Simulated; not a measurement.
# Ir2Sn7Li2, PBE: a self-consistent calculation at fixed positions

Program: an electronic-structure code (development build), plane waves with its own PAW datasets. The cell is a crystal's, with a point defect. It was generated, and needn't be a real material.

## Input

Lengths are in Å, energies in eV and positions fractional. Keys for the starting density, mixing and convergence are left out.

```yaml
crystal:
  lattice:
    - [0.07505, 6.611673, 0.15838]
    - [6.613799, 0.07505, 0.157256]
    - [3.209211, 3.207181, -5.437713]
  atoms:
    - { symbol: Ir, position: [0.235608, 0.254516, 0.52045] }
    - { symbol: Ir, position: [0.752642, 0.720582, 0.5051] }
    - { symbol: Sn, position: [0.533928, 0.025215, 0.229345] }
    - { symbol: Sn, position: [0.082348, 0.239557, 0.23261] }
    - { symbol: Sn, position: [0.144659, 0.648651, 0.339248] }
    - { symbol: Sn, position: [0.771711, 0.308617, 0.767988] }
    - { symbol: Sn, position: [0.967214, 0.830263, 0.703641] }
    - { symbol: Sn, position: [0.448176, 0.895456, 0.78537] }
    - { symbol: Sn, position: [0.301979, 0.505069, 0.677289] }
    - { symbol: Li, position: [0.000731, 0.030298, 0.963998] }
    - { symbol: Li, position: [0.483267, 0.478226, 0.97661] }
kpoints:
  mp_grid: { grid: [3, 3, 3], shift: [0.0, 0.0, 0.0] }
magnetization:
  spin_polarized: false
scf:
  occupations: { method: fermi_dirac }
  lower_state_search: "off"
hamiltonian:
  pseudopotentials: { kind: paw }
  xc: pbe
basis:
  ecutwfc: 420
```

## Result

- Free energy: -66448.1367 eV per cell, -6040.7397 eV per atom (its zero depends on the PAW datasets)
- Energy extrapolated to zero smearing: -66448.0562 eV per cell
- Valence electrons: 138
- k-points at the start of the run: 14
- Spin: not polarised

Electrons near each atom are the smooth valence density's integral over a sphere (radii in Å: Ir 1.40, Sn 1.40, Li 1.40). The spheres may overlap, only waves up to 11 Å⁻¹ are summed, and the values aren't ionic charges.

| Atom | Electrons |
|---|---|
| Ir 1 | 16.12 |
| Ir 2 | 16.11 |
| Sn 3 | 12.28 |
| Sn 4 | 12.25 |
| Sn 5 | 12.57 |
| Sn 6 | 12.47 |
| Sn 7 | 12.31 |
| Sn 8 | 12.20 |
| Sn 9 | 12.43 |
| Li 10 | 2.96 |
| Li 11 | 3.20 |

Long-wave Fourier components of the smooth valence density, as its integral over the cell times exp(-iG·r), in electrons:

| h k l | d, Å | Re | Im |
|---|---|---|---|
| 0 1 0 | 5.808 | 1.23 | 1.68 |
| 1 0 0 | 5.808 | 5.68 | -13.7 |
| 0 0 1 | 5.586 | -32.0 | 14.8 |
| 0 1 1 | 5.573 | 3.27 | -16.3 |
| 1 0 1 | 5.571 | -19.4 | 2.72 |
| 1 1 1 | 4.721 | 23.3 | 8.06 |
| 1 -1 0 | 4.623 | 5.09 | 11.7 |
| 1 1 0 | 3.732 | -20.9 | 7.00 |
| 1 -1 -1 | 3.562 | -26.1 | -4.41 |
| 1 -1 1 | 3.561 | -14.7 | 6.15 |
| 1 1 2 | 3.491 | -8.27 | 3.21 |
| 1 0 -1 | 3.312 | 0.09 | 11.1 |
| 0 1 -1 | 3.312 | 17.8 | -2.67 |
| 0 2 1 | 3.304 | -8.26 | 8.36 |

This state isn't known to be the ground state.
